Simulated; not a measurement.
# Be2Zr, a composed functional: a self-consistent calculation at fixed positions

Program: an electronic-structure code (development build), plane waves with its own PAW datasets. The cell is a known structure type with other elements put in, at an estimated volume. It was generated, and needn't be a real material.

## Input

Lengths are in Å, energies in eV and positions fractional. Keys for the starting density, mixing and convergence are left out.

```yaml
crystal:
  lattice:
    - [-1.795246, 1.795246, 2.281181]
    - [1.795246, -1.795246, 2.281181]
    - [1.795246, 1.795246, -2.281181]
  atoms:
    - { symbol: Be, position: [0.75, 0.25, 0.5] }
    - { symbol: Be, position: [0.25, 0.75, 0.5] }
    - { symbol: Zr, position: [0.0, 0.0, 0.0] }
kpoints:
  mp_grid: { grid: [6, 6, 7], shift: [0.0, 0.0, 0.0] }
magnetization:
  spin_polarized: false
scf:
  occupations: { method: fermi_dirac }
  lower_state_search: "off"
hamiltonian:
  pseudopotentials: { kind: paw }
  xc: { exchange: r2scan, correlation: pbe }
basis:
  ecutwfc: 500
```

## Result

- Free energy: -4374.6026 eV per cell, -1458.2009 eV per atom (its zero depends on the PAW datasets)
- Energy extrapolated to zero smearing: -4374.5879 eV per cell
- Valence electrons: 16
- k-points at the start of the run: 76
- Spin: not polarised

Electrons near each atom are the smooth valence density's integral over a sphere (radii in Å: Be 1.31, Zr 1.40). The spheres may overlap, only waves up to 11 Å⁻¹ are summed, and the values aren't ionic charges.

| Atom | Electrons |
|---|---|
| Be 1 | 3.28 |
| Be 2 | 3.28 |
| Zr 3 | 11.28 |

Long-wave Fourier components of the smooth valence density, as the integral over the cell of the density times exp(-iG·r), in electrons:

| h k l | d, Å | Re | Im |
|---|---|---|---|
| 0 1 0 | 2.821 | 5.57 | 0.00 |
| 0 1 -1 | 2.821 | 5.57 | 0.00 |
| 1 0 0 | 2.821 | 5.57 | 0.00 |
| 1 0 -1 | 2.821 | 5.57 | 0.00 |
| 0 0 1 | 2.539 | 4.02 | 0.00 |
| 1 -1 0 | 2.539 | 4.00 | 0.00 |
| 1 1 -1 | 2.281 | 3.69 | 0.00 |
| 1 -1 1 | 1.795 | 2.41 | 0.00 |
| 1 -1 -1 | 1.795 | 2.41 | 0.00 |
| 0 2 -1 | 1.697 | 2.02 | 0.00 |
| 1 1 -2 | 1.697 | 2.01 | 0.00 |
| 2 0 -1 | 1.697 | 2.02 | 0.00 |
| 1 1 0 | 1.697 | 2.02 | 0.00 |
| 2 -1 0 | 1.515 | 1.42 | 0.00 |

This state isn't known to be the ground state.
